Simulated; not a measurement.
# NiRh2S4, HSE06: a self-consistent calculation at fixed positions

Program: an electronic-structure code (development build), plane waves with its own PAW datasets. The cell is a known structure type with other elements put in, then strained and with its atoms displaced. It was generated, and needn't be a real material.

## Input

Lengths are in Å, energies in eV and positions fractional. Keys for the starting density, mixing and convergence are left out.

```yaml
crystal:
  lattice:
    - [-0.001675, 3.490267, -0.000413]
    - [6.001287, -0.002883, 0.002457]
    - [-2.801153, 1.747091, -5.179862]
  atoms:
    - { symbol: Ni, position: [0.073336, 0.975185, 0.976628] }
    - { symbol: Rh, position: [0.230891, 0.684526, 0.510395] }
    - { symbol: Rh, position: [0.783127, 0.272252, 0.477155] }
    - { symbol: S, position: [0.389616, 0.989282, 0.275227] }
    - { symbol: S, position: [0.659114, 0.021443, 0.721439] }
    - { symbol: S, position: [0.882642, 0.443059, 0.242178] }
    - { symbol: S, position: [0.04445, 0.552755, 0.790215] }
kpoints:
  mp_grid: { grid: [4, 2, 2], shift: [0, 0, 0] }
magnetization:
  spin_polarized: false
scf:
  occupations: { method: cold, width: 0.0421 }
hamiltonian:
  pseudopotentials: { kind: paw }
  xc: hse06
basis:
  ecutwfc: 420
```

## Result

The hybrid ran on the mesh above. Its free energy and density were then corrected to a 5×4×4 mesh, by adding the change that a PBE run showed between the two meshes.

- Free energy: -22258.5143 eV per cell, -3179.7878 eV per atom (its zero depends on the PAW datasets)
- Valence electrons: 76
- k-points at the start of the run: 12
- Spin: not polarised

Electrons near each atom are the smooth valence density's integral over a sphere (radii in Å: Ni 1.38, Rh 1.40, S 1.32). The spheres may overlap, only waves up to 11 Å⁻¹ are summed, and the values aren't ionic charges.

| Atom | Electrons |
|---|---|
| Ni 1 | 17.92 |
| Rh 2 | 16.70 |
| Rh 3 | 16.85 |
| S 4 | 5.44 |
| S 5 | 5.39 |
| S 6 | 5.73 |
| S 7 | 5.60 |

Long-wave Fourier components of the smooth valence density, as its integral over the cell times exp(-iG·r), in electrons:

| h k l | d, Å | Re | Im |
|---|---|---|---|
| 0 1 0 | 5.278 | 8.73 | 1.06 |
| 0 0 1 | 5.178 | -12.6 | 1.15 |
| 0 1 -1 | 5.106 | 26.0 | 1.47 |
| 1 0 1 | 3.308 | 12.0 | -3.42 |
| 1 0 0 | 3.307 | 17.6 | -4.74 |
| 0 1 1 | 3.043 | 13.8 | 4.93 |
| 1 -1 1 | 3.018 | 28.5 | -9.01 |
| 1 1 0 | 3.015 | 26.1 | -2.55 |
| 0 2 -1 | 2.998 | 25.4 | 5.91 |
| 0 1 -2 | 2.944 | 3.86 | -1.08 |
| 0 2 0 | 2.639 | 3.52 | -0.62 |
| 1 -1 0 | 2.629 | -14.8 | -4.43 |
| 1 1 1 | 2.628 | -11.1 | -4.35 |
| 0 0 2 | 2.589 | 23.2 | 5.86 |

This state isn't known to be the ground state.
